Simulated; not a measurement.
# Ag2TmIn, r2SCAN: a self-consistent calculation at fixed positions

Program: an electronic-structure code (development build), plane waves with its own PAW datasets. The cell is a known structure type with other elements put in, then strained and with its atoms displaced. It was generated, and needn't be a real material.

## Input

Lengths are in Å, energies in eV and positions fractional. Keys for the starting density, mixing and convergence are left out.

```yaml
crystal:
  lattice:
    - [-0.010942, 3.415237, 3.404781]
    - [3.473879, -0.0181, 3.41194]
    - [3.451276, 3.399792, 0.004503]
  atoms:
    - { symbol: Ag, position: [0.32905, 0.146975, 0.251403] }
    - { symbol: Ag, position: [0.727028, 0.76765, 0.69722] }
    - { symbol: Tm, position: [0.534748, 0.49724, 0.438644] }
    - { symbol: In, position: [0.967641, 0.969654, 0.98139] }
kpoints:
  mp_grid: { grid: [5, 5, 5], shift: [0.5, 0.0, 0.0] }
magnetization:
  spin_polarized: false
scf:
  occupations: { method: fermi_dirac }
  lower_state_search: standard
hamiltonian:
  pseudopotentials: { kind: paw }
  xc: r2scan
basis:
  ecutwfc: 500
```

## Result

- Free energy: -33742.3392 eV per cell, -8435.5848 eV per atom (its zero depends on the PAW datasets)
- Energy extrapolated to zero smearing: -33742.1704 eV per cell
- Valence electrons: 74
- k-points at the start of the run: 63
- Spin: not polarised

Electrons near each atom are the smooth valence density's integral over a sphere (radii in Å: Ag 1.40, Tm 1.40, In 1.40). The spheres may overlap, only waves up to 11 Å⁻¹ are summed, and the values aren't ionic charges.

| Atom | Electrons |
|---|---|
| Ag 1 | 18.31 |
| Ag 2 | 18.20 |
| Tm 3 | 21.00 |
| In 4 | 11.60 |

Long-wave Fourier components of the smooth valence density, as its integral over the cell times exp(-iG·r), in electrons:

| h k l | d, Å | Re | Im |
|---|---|---|---|
| 0 1 0 | 3.979 | 1.73 | 4.41 |
| 1 0 0 | 3.968 | -17.8 | 7.45 |
| 1 1 1 | 3.951 | -6.41 | 2.07 |
| 0 0 1 | 3.944 | -12.4 | -6.50 |
| 0 1 1 | 3.468 | -0.93 | -2.08 |
| 1 0 1 | 3.416 | 0.37 | 5.83 |
| 1 1 0 | 3.406 | -3.07 | -2.68 |
| 1 -1 0 | 2.446 | 34.1 | -10.1 |
| 1 2 1 | 2.434 | 35.7 | 16.8 |
| 1 0 -1 | 2.426 | 36.9 | -14.2 |
| 1 1 2 | 2.422 | 34.9 | 19.1 |
| 0 1 -1 | 2.413 | 36.4 | -2.57 |
| 2 1 1 | 2.411 | 37.1 | 4.92 |
| 0 2 1 | 2.093 | -14.2 | -8.88 |

This state isn't known to be the ground state.
